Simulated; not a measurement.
# CrS2, r2SCANh: a self-consistent calculation at fixed positions

Program: an electronic-structure code (development build), plane waves with its own PAW datasets. The cell is a known structure type with other elements put in, at an estimated volume. It was generated, and needn't be a real material.

## Input

Lengths are in Å, energies in eV and positions fractional. Keys for the starting density, mixing and convergence are left out.

```yaml
crystal:
  lattice:
    - [1.895911, 3.283813, 0.0]
    - [-1.895911, 3.283813, 0.0]
    - [0.0, 0.0, 3.811786]
  atoms:
    - { symbol: Cr, position: [0.0, 0.0, 0.0], spin: 3.0 }
    - { symbol: S, position: [0.3333, 0.3334, 0.5] }
    - { symbol: S, position: [0.6666, 0.6667, 0.5] }
kpoints:
  mp_grid: { grid: [3, 3, 3], shift: [0, 0, 0] }
magnetization:
  spin_polarized: true
scf:
  occupations: { method: fermi_dirac }
hamiltonian:
  pseudopotentials: { kind: paw }
  xc: r2scanh
basis:
  ecutwfc: 500
```

## Result

The hybrid ran on the mesh above. Its free energy and density were then corrected to a 6×6×5 mesh, by adding the change that an r2SCAN run showed between the two meshes.

- Free energy: -5190.6466 eV per cell, -1730.2155 eV per atom (its zero depends on the PAW datasets)
- Valence electrons: 26
- k-points at the start of the run: 8
- Spin: collinear
- Total spin moment of the cell: about 4.4 μB

Electrons near each atom are the smooth valence density's integral over a sphere (radii in Å: Cr 1.40, S 1.32). The spheres may overlap, only waves up to 11 Å⁻¹ are summed, and the values aren't ionic charges. The spin moments are the program's own, from other spheres that don't overlap.

| Atom | Electrons | Spin moment, μB |
|---|---|---|
| Cr 1 | 12.89 | 4.21 |
| S 2 | 5.71 | 0.03 |
| S 3 | 5.71 | 0.03 |

Long-wave Fourier components of the smooth valence density, as the integral over the cell of the density times exp(-iG·r), in electrons:

| h k l | d, Å | Re | Im |
|---|---|---|---|
| 0 0 1 | 3.812 | 3.66 | 0.00 |
| 0 1 0 | 3.284 | 6.98 | 0.00 |
| 1 0 0 | 3.284 | 6.98 | 0.00 |
| 1 1 0 | 3.284 | 6.99 | 0.00 |
| 0 1 1 | 2.488 | 10.0 | 0.00 |
| 0 1 -1 | 2.488 | 10.0 | 0.00 |
| 1 0 1 | 2.488 | 10.0 | 0.00 |
| 1 0 -1 | 2.488 | 10.0 | 0.00 |
| 1 1 1 | 2.488 | 10.0 | 0.00 |
| 1 1 -1 | 2.488 | 10.0 | 0.00 |
| 0 0 2 | 1.906 | 7.47 | 0.00 |
| 1 -1 0 | 1.896 | 7.81 | 0.00 |
| 1 2 0 | 1.896 | 7.81 | 0.00 |
| 2 1 0 | 1.896 | 7.81 | 0.00 |

This state isn't known to be the ground state. The atoms' spin moments are those before the correction to the finer mesh. A hybrid can settle in a wrong state on a partly filled d or f shell, so these values are doubtful.
